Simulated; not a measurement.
# SmHg, a composed functional: a self-consistent calculation at fixed positions

Program: an electronic-structure code (development build), plane waves with its own PAW datasets. The cell is a known structure type with other elements put in, at an estimated volume. It was generated, and needn't be a real material.

## Input

Lengths are in Å, energies in eV and positions fractional. Keys for the starting density, mixing and convergence are left out.

```yaml
crystal:
  lattice:
    - [3.74237, 0.0, 0.0]
    - [0.0, 3.74237, 0.0]
    - [0.0, 0.0, 3.74237]
  atoms:
    - { symbol: Sm, position: [0.5, 0.5, 0.5] }
    - { symbol: Hg, position: [0.0, 0.0, 0.0] }
kpoints:
  mp_grid: { grid: [5, 5, 5], shift: [0.0, 0.0, 0.0] }
magnetization:
  spin_polarized: false
scf:
  occupations: { method: fermi_dirac, width: 0.0185 }
  lower_state_search: "off"
hamiltonian:
  pseudopotentials: { kind: paw }
  xc: { exchange: { pbe: 0.37, b88: 0.63 }, correlation: pbe }
basis:
  ecutwfc: 420
```

## Result

- Free energy: -22098.1845 eV per cell, -11049.0923 eV per atom (its zero depends on the PAW datasets)
- Energy extrapolated to zero smearing: -22098.1610 eV per cell
- Valence electrons: 36
- k-points at the start of the run: 10
- Spin: not polarised

Electrons near each atom are the smooth valence density's integral over a sphere (radii in Å: Sm 1.40, Hg 1.40). The spheres may overlap, only waves up to 11 Å⁻¹ are summed, and the values aren't ionic charges.

| Atom | Electrons |
|---|---|
| Sm 1 | 13.70 |
| Hg 2 | 18.69 |

Long-wave Fourier components of the smooth valence density, as its integral over the cell times exp(-iG·r), in electrons:

| h k l | d, Å | Re | Im |
|---|---|---|---|
| 0 0 1 | 3.742 | 4.23 | 0.00 |
| 0 1 0 | 3.742 | 4.23 | 0.00 |
| 1 0 0 | 3.742 | 4.23 | 0.00 |
| 0 1 1 | 2.646 | 18.7 | 0.00 |
| 0 1 -1 | 2.646 | 18.7 | 0.00 |
| 1 0 1 | 2.646 | 18.7 | 0.00 |
| 1 0 -1 | 2.646 | 18.7 | 0.00 |
| 1 1 0 | 2.646 | 18.7 | 0.00 |
| 1 -1 0 | 2.646 | 18.7 | 0.00 |
| 1 1 1 | 2.161 | 2.69 | 0.00 |
| 1 1 -1 | 2.161 | 2.69 | 0.00 |
| 1 -1 1 | 2.161 | 2.69 | 0.00 |
| 1 -1 -1 | 2.161 | 2.69 | 0.00 |
| 0 0 2 | 1.871 | 11.4 | 0.00 |

A later search on this cell and these settings reached a state 14 meV per atom lower, so the state above isn't the ground state.
